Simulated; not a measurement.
# Ni3Al3Tb3, a composed functional: a self-consistent calculation at fixed positions

Program: an electronic-structure code (development build), plane waves with its own PAW datasets. The cell matches entry 1522419 of the Crystallography Open Database, at 0.978 times its volume per atom.

## Input

Lengths are in Å, energies in eV and positions fractional. Keys for the starting density, mixing and convergence are left out.

```yaml
crystal:
  lattice:
    - [6.84806398, 0.0, 0.0]
    - [-3.42403199, 5.93060167, 0.0]
    - [0.0, 0.0, 3.94542342]
  atoms:
    - { symbol: Ni, position: [0.0, 0.0, 0.5] }
    - { symbol: Al, position: [0.2458, 0.0, 0.0] }
    - { symbol: Al, position: [0.7542, 0.7542, 0.0] }
    - { symbol: Al, position: [0.0, 0.2458, 0.0] }
    - { symbol: Ni, position: [0.3333, 0.6667, 0.0] }
    - { symbol: Ni, position: [0.6667, 0.3333, 0.0] }
    - { symbol: Tb, position: [0.5489, 0.0, 0.5] }
    - { symbol: Tb, position: [0.4511, 0.4511, 0.5] }
    - { symbol: Tb, position: [0.0, 0.5489, 0.5] }
kpoints:
  mp_grid: { grid: [3, 3, 5], shift: [0.0, 0.0, 0.5] }
magnetization:
  spin_polarized: false
scf:
  occupations: { method: fermi_dirac, width: 0.136 }
  lower_state_search: "off"
hamiltonian:
  pseudopotentials: { kind: paw }
  xc:
    exchange: { pbe: { weight: 1.0, kappa: 1.111, mu: 0.1107 } }
    correlation: pbe
basis:
  ecutwfc: 420
```

## Result

- Free energy: -48367.8268 eV per cell, -5374.2030 eV per atom (its zero depends on the PAW datasets)
- Energy extrapolated to zero smearing: -48366.0869 eV per cell
- Valence electrons: 120
- k-points at the start of the run: 12
- Spin: not polarised

Electrons near each atom are the smooth valence density's integral over a sphere (radii in Å: Ni 1.38, Al 1.40, Tb 1.40). The spheres may overlap, only waves up to 11 Å⁻¹ are summed, and the values aren't ionic charges.

| Atom | Electrons |
|---|---|
| Ni 1 | 17.63 |
| Al 2 | 2.21 |
| Al 3 | 2.21 |
| Al 4 | 2.21 |
| Ni 5 | 17.71 |
| Ni 6 | 17.71 |
| Tb 7 | 17.01 |
| Tb 8 | 17.01 |
| Tb 9 | 17.01 |

Long-wave Fourier components of the smooth valence density, as its integral over the cell times exp(-iG·r), in electrons:

| h k l | d, Å | Re | Im |
|---|---|---|---|
| 0 1 0 | 5.931 | -12.7 | 0.00 |
| 1 0 0 | 5.931 | -12.7 | 0.00 |
| 1 -1 0 | 5.931 | -12.7 | 0.00 |
| 0 0 1 | 3.945 | -23.0 | 0.00 |
| 1 1 0 | 3.424 | 28.6 | 13.4 |
| 1 -2 0 | 3.424 | 28.6 | 13.4 |
| 2 -1 0 | 3.424 | 28.6 | -13.4 |
| 0 1 1 | 3.285 | -16.4 | 0.00 |
| 0 1 -1 | 3.285 | -16.4 | 0.00 |
| 1 0 1 | 3.285 | -16.4 | 0.00 |
| 1 0 -1 | 3.285 | -16.4 | 0.00 |
| 1 -1 1 | 3.285 | -16.5 | 0.00 |
| 1 -1 -1 | 3.285 | -16.5 | 0.00 |
| 0 2 0 | 2.965 | 29.9 | 0.00 |

This state isn't known to be the ground state.
